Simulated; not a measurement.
# Te8Os4, PBE: a self-consistent calculation at fixed positions

Program: an electronic-structure code (development build), plane waves with its own PAW datasets. The cell is strained, with displaced atoms. It was generated, and needn't be a real material.

## Input

Lengths are in Å, energies in eV and positions fractional. Keys for the starting density, mixing and convergence are left out.

```yaml
crystal:
  lattice:
    - [6.284256, 0.072552, -0.032539]
    - [0.072552, 6.069662, -0.069494]
    - [-0.032539, -0.069494, 6.191153]
  atoms:
    - { symbol: Te, position: [0.38588, 0.383647, 0.369549] }
    - { symbol: Te, position: [0.11169, 0.629263, 0.891669] }
    - { symbol: Te, position: [0.902062, 0.107689, 0.614123] }
    - { symbol: Te, position: [0.604603, 0.857838, 0.11969] }
    - { symbol: Te, position: [0.625066, 0.632409, 0.623167] }
    - { symbol: Te, position: [0.888909, 0.364417, 0.110053] }
    - { symbol: Te, position: [0.12347, 0.894376, 0.39292] }
    - { symbol: Te, position: [0.401396, 0.108993, 0.882996] }
    - { symbol: Os, position: [7.5e-05, 0.998206, 0.990146] }
    - { symbol: Os, position: [0.492963, 0.000671, 0.495171] }
    - { symbol: Os, position: [0.492473, 0.502455, 0.99765] }
    - { symbol: Os, position: [0.986999, 0.496631, 0.477088] }
kpoints:
  mp_grid: { grid: [3, 3, 3], shift: [0.0, 0.5, 0.5] }
magnetization:
  spin_polarized: false
scf:
  occupations: { method: fermi_dirac }
  lower_state_search: "off"
hamiltonian:
  pseudopotentials: { kind: paw }
  xc: pbe
basis:
  ecutwfc: 420
```

## Result

- Free energy: -101372.0228 eV per cell, -8447.6686 eV per atom (its zero depends on the PAW datasets)
- Energy extrapolated to zero smearing: -101372.0205 eV per cell
- Valence electrons: 192
- k-points at the start of the run: 14
- Spin: not polarised

Electrons near each atom are the smooth valence density's integral over a sphere (radii in Å: Te 1.40, Os 1.40). The spheres may overlap, only waves up to 11 Å⁻¹ are summed, and the values aren't ionic charges.

| Atom | Electrons |
|---|---|
| Te 1 | 14.45 |
| Te 2 | 14.53 |
| Te 3 | 14.63 |
| Te 4 | 14.60 |
| Te 5 | 14.47 |
| Te 6 | 14.59 |
| Te 7 | 14.64 |
| Te 8 | 14.52 |
| Os 9 | 15.39 |
| Os 10 | 15.36 |
| Os 11 | 15.40 |
| Os 12 | 15.20 |

Long-wave Fourier components of the smooth valence density, as its integral over the cell times exp(-iG·r), in electrons:

| h k l | d, Å | Re | Im |
|---|---|---|---|
| 1 0 0 | 6.283 | -0.09 | -0.78 |
| 0 0 1 | 6.190 | 1.30 | -1.62 |
| 0 1 0 | 6.067 | 2.74 | 2.49 |
| 1 0 -1 | 4.432 | 0.20 | -1.10 |
| 1 1 0 | 4.416 | 0.30 | -5.46 |
| 1 0 1 | 4.387 | -3.52 | 0.56 |
| 0 1 -1 | 4.382 | -0.49 | -3.40 |
| 1 -1 0 | 4.314 | 1.67 | 0.25 |
| 0 1 1 | 4.285 | -5.11 | 4.67 |
| 1 1 -1 | 3.635 | 10.8 | 1.10 |
| 1 1 1 | 3.556 | 8.55 | 4.03 |
| 1 -1 1 | 3.555 | 7.76 | 4.20 |
| 1 -1 -1 | 3.524 | 3.59 | 0.80 |
| 2 0 0 | 3.141 | 52.0 | 2.50 |

This state isn't known to be the ground state.
